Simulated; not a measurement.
# Cu4S8Sm4, a composed functional: a self-consistent calculation at fixed positions

Program: an electronic-structure code (development build), plane waves with its own PAW datasets. The cell matches entry 7222566 of the Crystallography Open Database, at 0.961 times its volume per atom.

## Input

Lengths are in Å, energies in eV and positions fractional. Keys for the starting density, mixing and convergence are left out.

```yaml
crystal:
  lattice:
    - [6.38655176, 0.0, 0.0]
    - [0.0, 7.01421469, 0.0]
    - [-0.97778656, 0.0, 6.6191255]
  atoms:
    - { symbol: Cu, position: [0.41213, 0.15632, 0.43792] }
    - { symbol: Cu, position: [0.58787, 0.65632, 0.06208] }
    - { symbol: Cu, position: [0.58787, 0.84368, 0.56208] }
    - { symbol: Cu, position: [0.41213, 0.34368, 0.93792] }
    - { symbol: S, position: [0.41032, 0.6154, 0.7179] }
    - { symbol: S, position: [0.58968, 0.1154, 0.7821] }
    - { symbol: S, position: [0.58968, 0.3846, 0.2821] }
    - { symbol: S, position: [0.41032, 0.8846, 0.2179] }
    - { symbol: S, position: [0.078, 0.22796, 0.5] }
    - { symbol: S, position: [0.922, 0.72796, 0.0] }
    - { symbol: S, position: [0.922, 0.77204, 0.5] }
    - { symbol: S, position: [0.078, 0.27204, 0.0] }
    - { symbol: Sm, position: [0.80692, 0.05128, 0.19726] }
    - { symbol: Sm, position: [0.19308, 0.55128, 0.30274] }
    - { symbol: Sm, position: [0.19308, 0.94872, 0.80274] }
    - { symbol: Sm, position: [0.80692, 0.44872, 0.69726] }
kpoints:
  mp_grid: { grid: [3, 3, 3], shift: [0.5, 0.0, 0.0] }
magnetization:
  spin_polarized: false
scf:
  occupations: { method: fermi_dirac }
  lower_state_search: "off"
hamiltonian:
  pseudopotentials: { kind: paw }
  xc: { exchange: rpbe, correlation: lda }
basis:
  ecutwfc: 420
```

## Result

- Free energy: -67334.9580 eV per cell, -4208.4349 eV per atom (its zero depends on the PAW datasets)
- Energy extrapolated to zero smearing: -67334.2510 eV per cell
- Valence electrons: 188
- k-points at the start of the run: 10
- Spin: not polarised

Electrons near each atom are the smooth valence density's integral over a sphere (radii in Å: Cu 1.40, S 1.32, Sm 1.40). The spheres may overlap, only waves up to 11 Å⁻¹ are summed, and the values aren't ionic charges.

| Atom | Electrons |
|---|---|
| Cu 1 | 18.76 |
| Cu 2 | 18.76 |
| Cu 3 | 18.76 |
| Cu 4 | 18.76 |
| S 5 | 5.56 |
| S 6 | 5.56 |
| S 7 | 5.56 |
| S 8 | 5.56 |
| S 9 | 5.57 |
| S 10 | 5.57 |
| S 11 | 5.57 |
| S 12 | 5.57 |
| Sm 13 | 13.74 |
| Sm 14 | 13.74 |
| Sm 15 | 13.74 |
| Sm 16 | 13.74 |

Long-wave Fourier components of the smooth valence density, as its integral over the cell times exp(-iG·r), in electrons:

| h k l | d, Å | Re | Im |
|---|---|---|---|
| 1 0 0 | 6.318 | -40.6 | 0.00 |
| 0 1 1 | 4.814 | -19.6 | 0.00 |
| 0 1 -1 | 4.814 | -19.6 | 0.00 |
| 1 1 0 | 4.694 | -17.3 | 0.00 |
| 1 -1 0 | 4.694 | 17.3 | 0.00 |
| 1 1 -1 | 4.042 | 5.56 | 0.00 |
| 1 -1 -1 | 4.042 | 5.56 | 0.00 |
| 1 1 1 | 3.647 | 50.3 | 0.00 |
| 1 -1 1 | 3.647 | 50.3 | 0.00 |
| 0 2 0 | 3.507 | -3.63 | 0.00 |
| 0 0 2 | 3.310 | 14.3 | 0.00 |
| 2 0 0 | 3.159 | 11.1 | 0.00 |
| 1 0 -2 | 3.125 | -66.7 | 0.00 |
| 0 2 1 | 3.099 | -30.0 | 0.00 |

This state isn't known to be the ground state.
